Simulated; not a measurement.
# La6Si12, PBE: a self-consistent calculation at fixed positions

Program: an electronic-structure code (development build), plane waves with its own PAW datasets. The cell is a slab in vacuum. It was generated, and needn't be a real material.

## Input

Lengths are in Å, energies in eV and positions fractional. Keys for the starting density, mixing and convergence are left out.

```yaml
crystal:
  lattice:
    - [4.116539, 0.0, 0.0]
    - [2.370049, -7.399718, 0.0]
    - [0.0, 0.0, 21.816844]
  atoms:
    - { symbol: La, position: [0.94262, 0.108349, 0.121513] }
    - { symbol: La, position: [0.876008, 0.275222, 0.301816] }
    - { symbol: La, position: [0.804562, 0.436491, 0.48015] }
    - { symbol: La, position: [0.680751, 0.649039, 0.166642] }
    - { symbol: La, position: [0.608839, 0.810577, 0.347241] }
    - { symbol: La, position: [0.537048, 0.971361, 0.527866] }
    - { symbol: Si, position: [0.408738, 0.184333, 0.014444] }
    - { symbol: Si, position: [0.32707, 0.343873, 0.195242] }
    - { symbol: Si, position: [0.28016, 0.503, 0.375336] }
    - { symbol: Si, position: [0.149, 0.723442, 0.061185] }
    - { symbol: Si, position: [0.067553, 0.883047, 0.239843] }
    - { symbol: Si, position: [0.993333, 0.037202, 0.421296] }
    - { symbol: Si, position: [0.28956, 0.413899, 0.08824] }
    - { symbol: Si, position: [0.224693, 0.580387, 0.271009] }
    - { symbol: Si, position: [0.160243, 0.739699, 0.452927] }
    - { symbol: Si, position: [0.57664, 0.874889, 0.043941] }
    - { symbol: Si, position: [0.490332, 0.037718, 0.226088] }
    - { symbol: Si, position: [0.414135, 0.205067, 0.405999] }
kpoints:
  mp_grid: { grid: [5, 3, 1], shift: [0.0, 0.5, 0.0] }
magnetization:
  spin_polarized: false
scf:
  occupations: { method: fermi_dirac }
  lower_state_search: "off"
hamiltonian:
  pseudopotentials: { kind: paw }
  xc: pbe
basis:
  ecutwfc: 420
```

## Result

- Free energy: -45136.5402 eV per cell, -2507.5856 eV per atom (its zero depends on the PAW datasets)
- Energy extrapolated to zero smearing: -45136.3556 eV per cell
- Valence electrons: 114
- k-points at the start of the run: 8
- Spin: not polarised

Electrons near each atom are the smooth valence density's integral over a sphere (radii in Å: La 1.40, Si 1.40). The spheres may overlap, only waves up to 11 Å⁻¹ are summed, and the values aren't ionic charges.

| Atom | Electrons |
|---|---|
| La 1 | 8.33 |
| La 2 | 8.34 |
| La 3 | 8.25 |
| La 4 | 8.33 |
| La 5 | 8.34 |
| La 6 | 8.21 |
| Si 7 | 3.17 |
| Si 8 | 3.59 |
| Si 9 | 3.65 |
| Si 10 | 3.43 |
| Si 11 | 3.63 |
| Si 12 | 3.59 |
| Si 13 | 3.48 |
| Si 14 | 3.63 |
| Si 15 | 3.48 |
| Si 16 | 3.41 |
| Si 17 | 3.61 |
| Si 18 | 3.60 |

Long-wave Fourier components of the smooth valence density, as its integral over the cell times exp(-iG·r), in electrons:

| h k l | d, Å | Re | Im |
|---|---|---|---|
| 0 0 1 | 21.817 | -14.6 | -63.4 |
| 0 0 2 | 10.908 | 7.12 | -3.04 |
| 0 1 0 | 7.400 | 5.91 | -0.35 |
| 0 0 3 | 7.272 | -11.7 | -12.9 |
| 0 1 1 | 7.008 | 0.56 | 0.38 |
| 0 1 -1 | 7.008 | 0.32 | -1.88 |
| 0 1 2 | 6.124 | 5.48 | -4.72 |
| 0 1 -2 | 6.124 | 4.66 | 3.37 |
| 0 0 4 | 5.454 | 2.63 | -5.07 |
| 0 1 3 | 5.187 | 1.78 | 0.83 |
| 0 1 -3 | 5.187 | 1.35 | -2.02 |
| 0 1 4 | 4.390 | -1.76 | -10.1 |
| 0 1 -4 | 4.390 | 0.73 | 5.12 |
| 0 0 5 | 4.363 | -10.9 | 4.24 |

This state isn't known to be the ground state.
